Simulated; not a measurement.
# MnNi, PBEsol: a self-consistent calculation at fixed positions

Program: an electronic-structure code (development build), plane waves with its own PAW datasets. The cell is a known structure type with other elements put in, at an estimated volume. It was generated, and needn't be a real material.

## Input

Lengths are in Å, energies in eV and positions fractional. Keys for the starting density, mixing and convergence are left out.

```yaml
crystal:
  lattice:
    - [2.61934032, 0.0, 0.0]
    - [-1.30967016, 2.26841526, 0.0]
    - [0.0, 0.0, 4.24333131]
  atoms:
    - { symbol: Mn, position: [0.333333333, 0.666666667, 0.25], spin: 4.16, spin_axis: [0.0, 0.0, 1.0] }
    - { symbol: Ni, position: [0.666666667, 0.333333333, 0.75], spin: 1.85, spin_axis: [0.86603, 0.0, -0.5] }
kpoints:
  mp_grid: { grid: [8, 8, 4], shift: [0.0, 0.0, 0.0] }
magnetization:
  noncollinear: true
  spin_orbit: false
scf:
  occupations: { method: fermi_dirac, width: 0.0464 }
hamiltonian:
  pseudopotentials: { kind: paw }
  xc: pbesol
basis:
  ecutwfc: 420
```

## Result

The moments were held by a constraint that the input above leaves out: spin_locking {"lock_directions": true}.

- Free energy: -9673.0777 eV per cell, -4836.5389 eV per atom (its zero depends on the PAW datasets)
- Energy extrapolated to zero smearing: -9673.0625 eV per cell
- Valence electrons: 33
- k-points at the start of the run: 30
- Spin: spinor wavefunctions
- Total spin moment of the cell: about (0.0, 0.0, 1.8) μB

Electrons near each atom are the smooth valence density's integral over a sphere (radii in Å: Mn 1.40, Ni 1.38). The spheres may overlap, only waves up to 11 Å⁻¹ are summed, and the values aren't ionic charges. The spin moments are the program's own, under a smooth weight round each atom that overlaps its neighbours', so an atom can show some of a neighbour's spin and they needn't add up to the total.

| Atom | Electrons | Spin moment (x, y, z), μB |
|---|---|---|
| Mn 1 | 14.64 | 0.00, 0.00, 1.69 |
| Ni 2 | 17.70 | 0.00, 0.00, 0.03 |

Long-wave Fourier components of the smooth valence density, as the integral over the cell of the density times exp(-iG·r), in electrons:

| h k l | d, Å | Re | Im |
|---|---|---|---|
| 0 0 1 | 4.243 | 0.00 | 3.19 |
| 0 1 0 | 2.268 | -9.92 | -2.70 |
| 1 0 0 | 2.268 | -9.92 | 2.70 |
| 1 -1 0 | 2.268 | -9.92 | -2.70 |
| 0 0 2 | 2.122 | -18.8 | 0.00 |
| 0 1 1 | 2.001 | 15.5 | -1.50 |
| 0 1 -1 | 2.001 | -15.5 | 1.50 |
| 1 0 1 | 2.001 | -15.5 | -1.50 |
| 1 0 -1 | 2.001 | 15.5 | 1.50 |
| 1 -1 1 | 2.001 | 15.5 | -1.50 |
| 1 -1 -1 | 2.001 | -15.5 | 1.50 |
| 0 1 2 | 1.550 | 6.80 | 2.29 |
| 0 1 -2 | 1.550 | 6.80 | 2.29 |
| 1 0 2 | 1.550 | 6.80 | -2.29 |
